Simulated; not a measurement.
# Y2Mn2O6, a composed functional: a self-consistent calculation at fixed positions

Program: an electronic-structure code (development build), plane waves with its own PAW datasets. The cell is strained, with displaced atoms. It was generated, and needn't be a real material.

## Input

Lengths are in Å, energies in eV and positions fractional. Keys for the starting density, mixing and convergence are left out.

```yaml
crystal:
  lattice:
    - [1.792864, 3.148999, 0.007549]
    - [-3.616125, 0.017544, 0.003506]
    - [-0.010966, 0.033595, 11.56944]
  atoms:
    - { symbol: "Y", position: [0.957548, 0.964853, 0.998339] }
    - { symbol: "Y", position: [0.984932, 0.013095, 0.500315] }
    - { symbol: Mn, position: [0.680517, 0.316615, 0.252477] }
    - { symbol: Mn, position: [0.308591, 0.656789, 0.735744] }
    - { symbol: O, position: [0.973461, 0.010465, 0.261416] }
    - { symbol: O, position: [0.036247, 0.007731, 0.751951] }
    - { symbol: O, position: [0.639037, 0.382547, 0.088136] }
    - { symbol: O, position: [0.367349, 0.634098, 0.581498] }
    - { symbol: O, position: [0.643614, 0.320025, 0.412073] }
    - { symbol: O, position: [0.359841, 0.695661, 0.899767] }
kpoints:
  mp_grid: { grid: [6, 6, 2], shift: [0.0, 0.0, 0.0] }
magnetization:
  spin_polarized: false
scf:
  occupations: { method: fermi_dirac, width: 0.0233 }
  lower_state_search: "off"
hamiltonian:
  pseudopotentials: { kind: paw }
  xc: { exchange: { slater: 0.49, pbe: 0.51 }, correlation: pbe }
basis:
  ecutwfc: 420
```

## Result

- Free energy: -18620.1782 eV per cell, -1862.0178 eV per atom (its zero depends on the PAW datasets)
- Energy extrapolated to zero smearing: -18620.1630 eV per cell
- Valence electrons: 88
- k-points at the start of the run: 40
- Spin: not polarised

Electrons near each atom are the smooth valence density's integral over a sphere (radii in Å: Y 1.40, Mn 1.40, O 0.95). The spheres may overlap, only waves up to 11 Å⁻¹ are summed, and the values aren't ionic charges.

| Atom | Electrons |
|---|---|
| Y 1 | 8.97 |
| Y 2 | 9.03 |
| Mn 3 | 15.05 |
| Mn 4 | 15.13 |
| O 5 | 5.54 |
| O 6 | 5.52 |
| O 7 | 5.69 |
| O 8 | 5.76 |
| O 9 | 5.71 |
| O 10 | 5.66 |

Long-wave Fourier components of the smooth valence density, as its integral over the cell times exp(-iG·r), in electrons:

| h k l | d, Å | Re | Im |
|---|---|---|---|
| 0 0 1 | 11.569 | -2.24 | 0.26 |
| 0 0 2 | 5.785 | -10.6 | -0.27 |
| 0 0 3 | 3.856 | 2.70 | 0.32 |
| 1 0 0 | 3.158 | -0.39 | 1.62 |
| 0 1 0 | 3.151 | -0.14 | -0.10 |
| 1 -1 0 | 3.125 | 1.69 | 1.90 |
| 1 0 1 | 3.051 | 28.4 | 2.07 |
| 0 1 1 | 3.044 | -25.7 | 1.40 |
| 1 0 -1 | 3.042 | -28.0 | 1.10 |
| 0 1 -1 | 3.037 | 26.4 | 3.41 |
| 1 -1 1 | 3.018 | -22.8 | -2.08 |
| 1 -1 -1 | 3.016 | 23.9 | -3.13 |
| 0 0 4 | 2.892 | 27.2 | 0.36 |
| 1 0 2 | 2.778 | 2.37 | 3.61 |

This state isn't known to be the ground state.
